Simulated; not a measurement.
# LuSO3, PBE: a self-consistent calculation at fixed positions

Program: an electronic-structure code (development build), plane waves with its own PAW datasets. The system is an isolated atom, molecule or cluster in a periodic box.

## Input

Lengths are in Å, energies in eV and positions fractional. Keys for the starting density, mixing and convergence are left out.

```yaml
crystal:
  lattice:
    - [15.563325, 0.0, 0.0]
    - [0.0, 15.563325, 0.0]
    - [0.0, 0.0, 15.563325]
  atoms:
    - { symbol: Lu, position: [0.5, 0.5, 0.5] }
    - { symbol: S, position: [0.656088886, 0.5, 0.5] }
    - { symbol: O, position: [0.5, 0.65344431, 0.5] }
    - { symbol: O, position: [0.34655569, 0.5, 0.5] }
    - { symbol: O, position: [0.5, 0.34655569, 0.5] }
kpoints:
  mp_grid: { grid: [1, 1, 1], shift: [0.0, 0.0, 0.0] }
magnetization:
  spin_polarized: false
scf:
  occupations: { method: cold, width: 0.1315 }
  lower_state_search: "off"
hamiltonian:
  pseudopotentials: { kind: paw }
  xc: pbe
total_charge: -1
basis:
  ecutwfc: 420
```

## Result

- Free energy: -17329.9899 eV per cell, -3465.9980 eV per atom (its zero depends on the PAW datasets)
- Energy extrapolated to zero smearing: -17329.9543 eV per cell
- Valence electrons: 50
- k-points at the start of the run: 1
- Spin: not polarised

Electrons near each atom are the smooth valence density's integral over a sphere (radii in Å: Lu 1.40, S 1.32, O 0.95). The spheres may overlap, only waves up to 11 Å⁻¹ are summed, and the values aren't ionic charges.

| Atom | Electrons |
|---|---|
| Lu 1 | 22.77 |
| S 2 | 5.09 |
| O 3 | 5.28 |
| O 4 | 5.28 |
| O 5 | 5.28 |

Long-wave Fourier components of the smooth valence density, as its integral over the cell times exp(-iG·r), in electrons:

| h k l | d, Å | Re | Im |
|---|---|---|---|
| 0 0 1 | 15.563 | -49.1 | 0.00 |
| 0 1 0 | 15.563 | -43.5 | 0.00 |
| 1 0 0 | 15.563 | -43.6 | -0.09 |
| 0 1 1 | 11.005 | 42.7 | 0.00 |
| 0 1 -1 | 11.005 | 42.7 | 0.00 |
| 1 0 1 | 11.005 | 42.8 | 0.20 |
| 1 0 -1 | 11.005 | 42.8 | 0.20 |
| 1 1 0 | 11.005 | 37.3 | 0.19 |
| 1 -1 0 | 11.005 | 37.3 | 0.19 |
| 1 1 1 | 8.986 | -36.7 | -0.29 |
| 1 1 -1 | 8.986 | -36.7 | -0.29 |
| 1 -1 1 | 8.986 | -36.7 | -0.29 |
| 1 -1 -1 | 8.986 | -36.7 | -0.29 |
| 0 0 2 | 7.782 | 46.5 | 0.00 |

This state isn't known to be the ground state.
